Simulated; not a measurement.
# DyAs, PBE: a self-consistent calculation at fixed positions

Program: an electronic-structure code (development build), plane waves with its own PAW datasets. The cell matches entry 9008623 of the Crystallography Open Database, at 0.979 times its volume per atom.

## Input

Lengths are in Å, energies in eV and positions fractional. Keys for the starting density, mixing and convergence are left out.

```yaml
crystal:
  lattice:
    - [0.0, 2.869395, 2.869395]
    - [2.869395, 0.0, 2.869395]
    - [2.869395, 2.869395, 0.0]
  atoms:
    - { symbol: Dy, position: [0.0, 0.0, 0.0] }
    - { symbol: As, position: [0.5, 0.5, 0.5] }
kpoints:
  mp_grid: { grid: [5, 5, 5], shift: [0.0, 0.0, 0.0] }
magnetization:
  spin_polarized: false
scf:
  occupations: { method: fermi_dirac }
  lower_state_search: "off"
hamiltonian:
  pseudopotentials: { kind: paw }
  xc: pbe
basis:
  ecutwfc: 420
```

## Result

- Free energy: -15460.5971 eV per cell, -7730.2985 eV per atom (its zero depends on the PAW datasets)
- Energy extrapolated to zero smearing: -15460.2247 eV per cell
- Valence electrons: 35
- k-points at the start of the run: 10
- Spin: not polarised

Electrons near each atom are the smooth valence density's integral over a sphere (radii in Å: Dy 1.40, As 1.40). The spheres may overlap, only waves up to 11 Å⁻¹ are summed, and the values aren't ionic charges.

| Atom | Electrons |
|---|---|
| Dy 1 | 17.91 |
| As 2 | 14.22 |

Long-wave Fourier components of the smooth valence density, as its integral over the cell times exp(-iG·r), in electrons:

| h k l | d, Å | Re | Im |
|---|---|---|---|
| 0 1 0 | 3.313 | 2.73 | 0.00 |
| 1 0 0 | 3.313 | 2.73 | 0.00 |
| 0 0 1 | 3.313 | 2.73 | 0.00 |
| 1 1 1 | 3.313 | 2.73 | 0.00 |
| 0 1 1 | 2.869 | 22.0 | 0.00 |
| 1 0 1 | 2.869 | 22.0 | 0.00 |
| 1 1 0 | 2.869 | 22.0 | 0.00 |
| 0 1 -1 | 2.029 | 16.0 | 0.00 |
| 1 0 -1 | 2.029 | 16.0 | 0.00 |
| 1 1 2 | 2.029 | 16.0 | 0.00 |
| 1 2 1 | 2.029 | 16.0 | 0.00 |
| 1 -1 0 | 2.029 | 16.0 | 0.00 |
| 2 1 1 | 2.029 | 16.0 | 0.00 |
| 0 1 2 | 1.730 | 1.04 | 0.00 |

This state isn't known to be the ground state.
